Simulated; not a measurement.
# YB2Ru2Rh, PBE: a self-consistent calculation at fixed positions

Program: an electronic-structure code (development build), plane waves with its own PAW datasets. The cell is a crystal's, with a point defect. It was generated, and needn't be a real material.

## Input

Lengths are in Å, energies in eV and positions fractional. Keys for the starting density, mixing and convergence are left out.

```yaml
crystal:
  lattice:
    - [5.463895, 0.000468, 0.040282]
    - [-2.731542, 4.743448, 0.023638]
    - [0.022254, 0.027927, 3.032744]
  atoms:
    - { symbol: "Y", position: [0.979522, 0.988526, 0.933787] }
    - { symbol: B, position: [0.340837, 0.671665, 0.930855] }
    - { symbol: B, position: [0.644096, 0.344638, 0.982133] }
    - { symbol: Ru, position: [0.500715, 0.007562, 0.554081], spin: 2, spin_axis: [-0.42788, -0.71515, -0.5527] }
    - { symbol: Rh, position: [0.554824, 0.557803, 0.489433], spin: 1, spin_axis: [-0.86735, 0.01406, -0.4975] }
    - { symbol: Ru, position: [0.973416, 0.487861, 0.46391], spin: 2, spin_axis: [0.24832, -0.7339, -0.63224] }
kpoints:
  mp_grid: { grid: [4, 4, 6], shift: [0.0, 0.0, 0.0] }
magnetization:
  noncollinear: true
  spin_orbit: false
scf:
  occupations: { method: fermi_dirac }
hamiltonian:
  pseudopotentials: { kind: paw }
  xc: pbe
basis:
  ecutwfc: 420
```

## Result

- Free energy: -22322.7578 eV per cell, -3720.4596 eV per atom (its zero depends on the PAW datasets)
- Energy extrapolated to zero smearing: -22322.6938 eV per cell
- Valence electrons: 66
- k-points at the start of the run: 96
- Spin: spinor wavefunctions, with every site's spin moment under 0.01 μB

Electrons near each atom are the smooth valence density's integral over a sphere (radii in Å: Y 1.40, B 1.15, Ru 1.40, Rh 1.40). The spheres may overlap, only waves up to 11 Å⁻¹ are summed, and the values aren't ionic charges.

| Atom | Electrons |
|---|---|
| Y 1 | 9.07 |
| B 2 | 3.18 |
| B 3 | 3.26 |
| Ru 4 | 15.63 |
| Rh 5 | 16.89 |
| Ru 6 | 15.49 |

Long-wave Fourier components of the smooth valence density, as its integral over the cell times exp(-iG·r), in electrons:

| h k l | d, Å | Re | Im |
|---|---|---|---|
| 0 1 0 | 4.743 | -7.45 | 4.07 |
| 1 -1 0 | 4.734 | -5.75 | -1.20 |
| 1 0 0 | 4.734 | -8.06 | 7.85 |
| 0 0 1 | 3.032 | -21.9 | 3.36 |
| 1 -2 0 | 2.737 | -2.30 | -4.08 |
| 1 1 0 | 2.737 | -3.09 | -7.13 |
| 2 -1 0 | 2.732 | -2.32 | 2.44 |
| 1 0 1 | 2.579 | 11.9 | -6.64 |
| 0 1 1 | 2.576 | 11.6 | 4.60 |
| 1 -1 1 | 2.558 | 9.16 | 0.87 |
| 1 -1 -1 | 2.549 | 9.97 | 0.98 |
| 0 1 -1 | 2.534 | 11.8 | -8.58 |
| 1 0 -1 | 2.528 | 10.5 | -1.32 |
| 0 2 0 | 2.372 | 23.9 | -4.46 |

This state isn't known to be the ground state.
